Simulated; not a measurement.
# Br4Be2, PBE: a self-consistent calculation at fixed positions

Program: an electronic-structure code (development build), plane waves with its own PAW datasets. The cell matches entry 1526850 of the Crystallography Open Database, at 0.979 times its volume per atom.

## Input

Lengths are in Å, energies in eV and positions fractional. Keys for the starting density, mixing and convergence are left out.

```yaml
crystal:
  lattice:
    - [0.0, 0.0, 5.504305]
    - [5.530124, 0.0, 0.0]
    - [2.765062, 5.166182, -2.752153]
  atoms:
    - { symbol: Br, position: [0.11501, 0.09919, 0.23002] }
    - { symbol: Br, position: [0.88499, 0.90081, 0.76998] }
    - { symbol: Br, position: [0.38499, 0.32921, 0.76998] }
    - { symbol: Br, position: [0.61501, 0.67079, 0.23002] }
    - { symbol: Be, position: [0.25, 0.0, 0.0] }
    - { symbol: Be, position: [0.75, 0.0, 0.0] }
kpoints:
  mp_grid: { grid: [4, 4, 4], shift: [0.0, 0.0, 0.5] }
magnetization:
  spin_polarized: false
scf:
  occupations: { method: fermi_dirac }
  lower_state_search: "off"
hamiltonian:
  pseudopotentials: { kind: paw }
  xc: pbe
basis:
  ecutwfc: 420
```

## Result

- Free energy: -11324.3459 eV per cell, -1887.3910 eV per atom (its zero depends on the PAW datasets)
- Energy extrapolated to zero smearing: -11324.3459 eV per cell
- Valence electrons: 32
- k-points at the start of the run: 17
- Spin: not polarised

Electrons near each atom are the smooth valence density's integral over a sphere (radii in Å: Br 1.40, Be 1.31). The spheres may overlap, only waves up to 11 Å⁻¹ are summed, and the values aren't ionic charges.

| Atom | Electrons |
|---|---|
| Br 1 | 6.19 |
| Br 2 | 6.19 |
| Br 3 | 6.19 |
| Br 4 | 6.19 |
| Be 5 | 2.30 |
| Be 6 | 2.30 |

Long-wave Fourier components of the smooth valence density, as its integral over the cell times exp(-iG·r), in electrons:

| h k l | d, Å | Re | Im |
|---|---|---|---|
| 0 0 1 | 5.166 | 5.10 | 0.00 |
| 0 1 0 | 4.876 | 5.64 | 0.00 |
| 0 1 1 | 4.876 | 5.64 | 0.00 |
| 1 1 1 | 3.113 | -11.8 | 0.00 |
| 1 1 -1 | 3.113 | 11.8 | 0.00 |
| 1 -1 0 | 3.113 | 11.8 | 0.00 |
| 1 -1 -2 | 3.113 | -11.8 | 0.00 |
| 0 1 2 | 2.924 | -0.58 | 0.00 |
| 0 1 -1 | 2.924 | -0.58 | 0.00 |
| 0 2 1 | 2.765 | -7.70 | 0.00 |
| 2 0 -1 | 2.752 | 8.96 | 0.00 |
| 0 0 2 | 2.583 | -7.16 | 0.00 |
| 0 2 0 | 2.438 | -0.41 | 0.00 |
| 0 2 2 | 2.438 | -0.41 | 0.00 |

This state isn't known to be the ground state.
